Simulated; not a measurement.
# Ba2S4, PBE: a self-consistent calculation at fixed positions

Program: an electronic-structure code (development build), plane waves with its own PAW datasets. The cell is strained, with displaced atoms. It was generated, and needn't be a real material.

## Input

Lengths are in Å, energies in eV and positions fractional. Keys for the starting density, mixing and convergence are left out.

```yaml
crystal:
  lattice:
    - [-0.117769, 4.735263, -0.094508]
    - [4.827774, -2.483249, 0.103282]
    - [-0.540252, 2.534894, -8.070299]
  atoms:
    - { symbol: Ba, position: [0.176762, 0.753588, 0.763751] }
    - { symbol: Ba, position: [0.895721, 0.266887, 0.248372] }
    - { symbol: S, position: [0.500511, 0.306423, 0.004014] }
    - { symbol: S, position: [0.197, 0.208921, 0.535853] }
    - { symbol: S, position: [0.447587, 0.670334, 0.026041] }
    - { symbol: S, position: [0.835841, 0.803677, 0.479047] }
kpoints:
  mp_grid: { grid: [5, 4, 3], shift: [0.0, 0.0, 0.0] }
magnetization:
  spin_polarized: false
scf:
  occupations: { method: fermi_dirac }
  lower_state_search: "off"
hamiltonian:
  pseudopotentials: { kind: paw }
  xc: pbe
basis:
  ecutwfc: 420
```

## Result

- Free energy: -15515.6806 eV per cell, -2585.9468 eV per atom (its zero depends on the PAW datasets)
- Energy extrapolated to zero smearing: -15515.6802 eV per cell
- Valence electrons: 44
- k-points at the start of the run: 31
- Spin: not polarised

Electrons near each atom are the smooth valence density's integral over a sphere (radii in Å: Ba 1.40, S 1.32). The spheres may overlap, only waves up to 11 Å⁻¹ are summed, and the values aren't ionic charges.

| Atom | Electrons |
|---|---|
| Ba 1 | 7.34 |
| Ba 2 | 7.39 |
| S 3 | 5.47 |
| S 4 | 5.37 |
| S 5 | 5.47 |
| S 6 | 5.37 |

Long-wave Fourier components of the smooth valence density, as its integral over the cell times exp(-iG·r), in electrons:

| h k l | d, Å | Re | Im |
|---|---|---|---|
| 0 0 1 | 8.012 | 0.85 | -0.57 |
| 0 1 0 | 4.753 | -1.63 | -0.37 |
| 1 -1 1 | 4.238 | 0.73 | -0.35 |
| 0 1 -1 | 4.220 | 3.48 | -0.97 |
| 1 -1 0 | 4.097 | 1.27 | 1.10 |
| 1 0 1 | 4.027 | -1.37 | -2.47 |
| 1 0 0 | 4.021 | 2.26 | -3.07 |
| 0 0 2 | 4.006 | 4.19 | -1.30 |
| 0 1 1 | 3.968 | -13.7 | 1.18 |
| 1 -1 2 | 3.472 | 16.0 | -3.02 |
| 1 0 2 | 3.286 | -9.83 | 1.38 |
| 1 0 -1 | 3.275 | -14.8 | -0.20 |
| 1 -1 -1 | 3.251 | -9.47 | 0.93 |
| 0 1 -2 | 3.175 | 1.55 | -0.61 |

This state isn't known to be the ground state.
